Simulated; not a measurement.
# Na2Pb6, PBE: a self-consistent calculation at fixed positions

Program: an electronic-structure code (development build), plane waves with its own PAW datasets. The cell is a slab in vacuum. It was generated, and needn't be a real material.

## Input

Lengths are in Å, energies in eV and positions fractional. Keys for the starting density, mixing and convergence are left out.

```yaml
crystal:
  lattice:
    - [4.877234, 0.0, 0.0]
    - [0.047457, -5.146649, 0.0]
    - [0.0, 0.0, 24.77048616]
  atoms:
    - { symbol: Na, position: [0.992463, 0.007358, 0.34543778] }
    - { symbol: Na, position: [0.042193, 0.977892, 0.54394749] }
    - { symbol: Pb, position: [0.423339, 0.432188, 0.34315031] }
    - { symbol: Pb, position: [0.604215, 0.471774, 0.55224422] }
    - { symbol: Pb, position: [0.604174, 0.051037, 0.44071861] }
    - { symbol: Pb, position: [0.609073, 0.067821, 0.65684969] }
    - { symbol: Pb, position: [0.063354, 0.45552, 0.43204472] }
    - { symbol: Pb, position: [0.068039, 0.548241, 0.65151568] }
kpoints:
  mp_grid: { grid: [4, 4, 1], shift: [0.5, 0.5, 0.0] }
magnetization:
  spin_polarized: false
scf:
  occupations: { method: fermi_dirac, width: 0.1247 }
  lower_state_search: "off"
hamiltonian:
  pseudopotentials: { kind: paw }
  xc: pbe
efield:
  axis: 3
  dipole_correction: true
  amplitude: -0.254
basis:
  ecutwfc: 420
```

## Result

- Free energy: -74410.2940 eV per cell, -9301.2868 eV per atom (its zero depends on the PAW datasets)
- Energy extrapolated to zero smearing: -74410.1765 eV per cell
- Valence electrons: 102
- k-points at the start of the run: 8
- Spin: not polarised

Electrons near each atom are the smooth valence density's integral over a sphere (radii in Å: Na 1.40, Pb 1.40). The spheres may overlap, only waves up to 11 Å⁻¹ are summed, and the values aren't ionic charges.

| Atom | Electrons |
|---|---|
| Na 1 | 8.27 |
| Na 2 | 8.22 |
| Pb 3 | 12.03 |
| Pb 4 | 11.94 |
| Pb 5 | 12.00 |
| Pb 6 | 11.90 |
| Pb 7 | 12.05 |
| Pb 8 | 11.91 |

Long-wave Fourier components of the smooth valence density, as the integral over the cell of the density times exp(-iG·r), in electrons:

| h k l | d, Å | Re | Im |
|---|---|---|---|
| 0 0 1 | 24.770 | -75.6 | 0.11 |
| 0 0 2 | 12.385 | 18.8 | 1.92 |
| 0 0 3 | 8.257 | 23.4 | -5.20 |
| 0 0 4 | 6.193 | -25.8 | 6.57 |
| 0 1 0 | 5.147 | -5.97 | -13.5 |
| 0 1 1 | 5.039 | -0.82 | 11.0 |
| 0 1 -1 | 5.039 | 9.41 | 9.05 |
| 0 0 5 | 4.954 | 2.08 | -4.01 |
| 1 0 0 | 4.877 | -0.05 | 4.62 |
| 1 0 1 | 4.785 | -7.10 | -4.15 |
| 1 0 -1 | 4.785 | 6.24 | -6.06 |
| 0 1 2 | 4.753 | 6.72 | -2.01 |
| 0 1 -2 | 4.753 | -7.70 | -2.83 |
| 1 0 2 | 4.538 | 8.48 | 5.72 |

This state isn't known to be the ground state.
